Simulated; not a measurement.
# Cs2O4Cu6, PBE +U: a self-consistent calculation at fixed positions

Program: an electronic-structure code (development build), plane waves with its own PAW datasets. The cell matches entry 1534985 of the Crystallography Open Database, at 0.987 times its volume per atom.

## Input

Lengths are in Å, energies in eV and positions fractional. Keys for the starting density, mixing and convergence are left out.

```yaml
crystal:
  lattice:
    - [5.22711113, 0.0, 0.0]
    - [-2.61355557, 4.52680768, 0.0]
    - [0.0, 0.0, 10.83654811]
  atoms:
    - { symbol: Cs, position: [0.0, 0.0, 0.25] }
    - { symbol: Cs, position: [0.0, 0.0, 0.75] }
    - { symbol: O, position: [0.3333, 0.6667, 0.095] }
    - { symbol: O, position: [0.3333, 0.6667, 0.595] }
    - { symbol: O, position: [0.6667, 0.3333, 0.405] }
    - { symbol: O, position: [0.6667, 0.3333, 0.905] }
    - { symbol: Cu, position: [0.5, 0.5, 0.0] }
    - { symbol: Cu, position: [0.5, 0.5, 0.5] }
    - { symbol: Cu, position: [0.5, 0.0, 0.0] }
    - { symbol: Cu, position: [0.5, 0.0, 0.5] }
    - { symbol: Cu, position: [0.0, 0.5, 0.0] }
    - { symbol: Cu, position: [0.0, 0.5, 0.5] }
kpoints:
  mp_grid: { grid: [4, 4, 2], shift: [0.0, 0.0, 0.0] }
magnetization:
  spin_polarized: true
scf:
  occupations: { method: cold, width: 0.2455 }
hamiltonian:
  pseudopotentials: { kind: paw }
  xc: pbe
  hubbard:
    projectors: all-electron-ortho-atomic
    sites: [{ species: Cu, l: d, u_eff: 6.65 }]
basis:
  ecutwfc: 420
```

## Result

- Free energy: -53355.9642 eV per cell, -4446.3303 eV per atom (its zero depends on the PAW datasets)
- Energy extrapolated to zero smearing: -53355.9642 eV per cell
- Valence electrons: 156
- k-points at the start of the run: 14
- Spin: collinear, with every site's spin moment under 0.01 μB

Electrons near each atom are the smooth valence density's integral over a sphere (radii in Å: Cs 1.40, O 0.95, Cu 1.40). The spheres may overlap, only waves up to 11 Å⁻¹ are summed, and the values aren't ionic charges.

| Atom | Electrons |
|---|---|
| Cs 1 | 6.67 |
| Cs 2 | 6.67 |
| O 3 | 5.70 |
| O 4 | 5.70 |
| O 5 | 5.70 |
| O 6 | 5.70 |
| Cu 7 | 19.25 |
| Cu 8 | 19.25 |
| Cu 9 | 19.26 |
| Cu 10 | 19.26 |
| Cu 11 | 19.26 |
| Cu 12 | 19.26 |

Long-wave Fourier components of the smooth valence density, as its integral over the cell times exp(-iG·r), in electrons:

| h k l | d, Å | Re | Im |
|---|---|---|---|
| 0 0 2 | 5.418 | 99.8 | 0.00 |
| 1 -1 0 | 4.527 | -33.5 | 0.00 |
| 0 1 0 | 4.527 | -33.5 | 0.00 |
| 1 0 0 | 4.527 | -33.5 | 0.00 |
| 1 -1 2 | 3.474 | -26.5 | 0.00 |
| 1 -1 -2 | 3.474 | -57.8 | 0.00 |
| 0 1 2 | 3.474 | -26.5 | 0.00 |
| 0 1 -2 | 3.474 | -57.8 | 0.00 |
| 1 0 2 | 3.474 | -57.8 | 0.00 |
| 1 0 -2 | 3.474 | -26.5 | 0.00 |
| 0 0 4 | 2.709 | 75.8 | 0.00 |
| 1 -2 0 | 2.614 | -6.99 | 0.00 |
| 2 -1 0 | 2.614 | -6.99 | 0.00 |
| 1 1 0 | 2.614 | -6.99 | 0.00 |

This state isn't known to be the ground state.
